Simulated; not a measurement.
# FeSi2, a composed functional: a self-consistent calculation at fixed positions

Program: an electronic-structure code (development build), plane waves with its own PAW datasets. The cell is strained, with displaced atoms. It was generated, and needn't be a real material.

## Input

Lengths are in Å, energies in eV and positions fractional. Keys for the starting density, mixing and convergence are left out.

```yaml
crystal:
  lattice:
    - [2.573206, -0.010143, -0.004872]
    - [-0.010143, 2.771286, -0.008799]
    - [-0.0093, -0.016797, 5.381795]
  atoms:
    - { symbol: Fe, position: [0.513895, 0.493516, 0.998121] }
    - { symbol: Si, position: [0.008754, 0.993502, 0.281532] }
    - { symbol: Si, position: [0.001508, 0.997109, 0.726712] }
kpoints:
  mp_grid: { grid: [5, 4, 2], shift: [0, 0, 0] }
magnetization:
  spin_polarized: false
scf:
  occupations: { method: fermi_dirac }
hamiltonian:
  pseudopotentials: { kind: paw }
  xc:
    exchange: pbe
    correlation: pbe
    exx: { coeff: 0.306, omega: 0.165 }
basis:
  ecutwfc: 420
```

## Result

The hybrid ran on the mesh above. Its free energy and density were then corrected to a 7×6×4 mesh, by adding the change that a PBE run showed between the two meshes.

- Free energy: -5751.1908 eV per cell, -1917.0636 eV per atom (its zero depends on the PAW datasets)
- Valence electrons: 24
- k-points at the start of the run: 22
- Spin: not polarised

Electrons near each atom are the smooth valence density's integral over a sphere (radii in Å: Fe 1.40, Si 1.40). The spheres may overlap, only waves up to 11 Å⁻¹ are summed, and the values aren't ionic charges.

| Atom | Electrons |
|---|---|
| Fe 1 | 16.59 |
| Si 2 | 3.67 |
| Si 3 | 3.74 |

Long-wave Fourier components of the smooth valence density, as its integral over the cell times exp(-iG·r), in electrons:

| h k l | d, Å | Re | Im |
|---|---|---|---|
| 0 0 1 | 5.382 | 13.4 | 0.20 |
| 0 1 0 | 2.771 | -9.40 | -0.40 |
| 0 0 2 | 2.691 | 9.42 | 0.33 |
| 1 0 0 | 2.573 | -9.25 | 0.89 |
| 0 1 -1 | 2.470 | -10.4 | -0.30 |
| 0 1 1 | 2.457 | -10.3 | -0.54 |
| 1 0 -1 | 2.325 | -9.68 | 0.96 |
| 1 0 1 | 2.318 | -9.70 | 0.74 |
| 0 1 -2 | 1.937 | -7.93 | -0.13 |
| 0 1 2 | 1.924 | -7.84 | -0.51 |
| 1 -1 0 | 1.893 | 7.80 | -1.01 |
| 1 1 0 | 1.879 | 7.77 | -0.36 |
| 1 0 -2 | 1.863 | -7.41 | 0.85 |
| 1 0 2 | 1.856 | -7.42 | 0.46 |

This state isn't known to be the ground state.
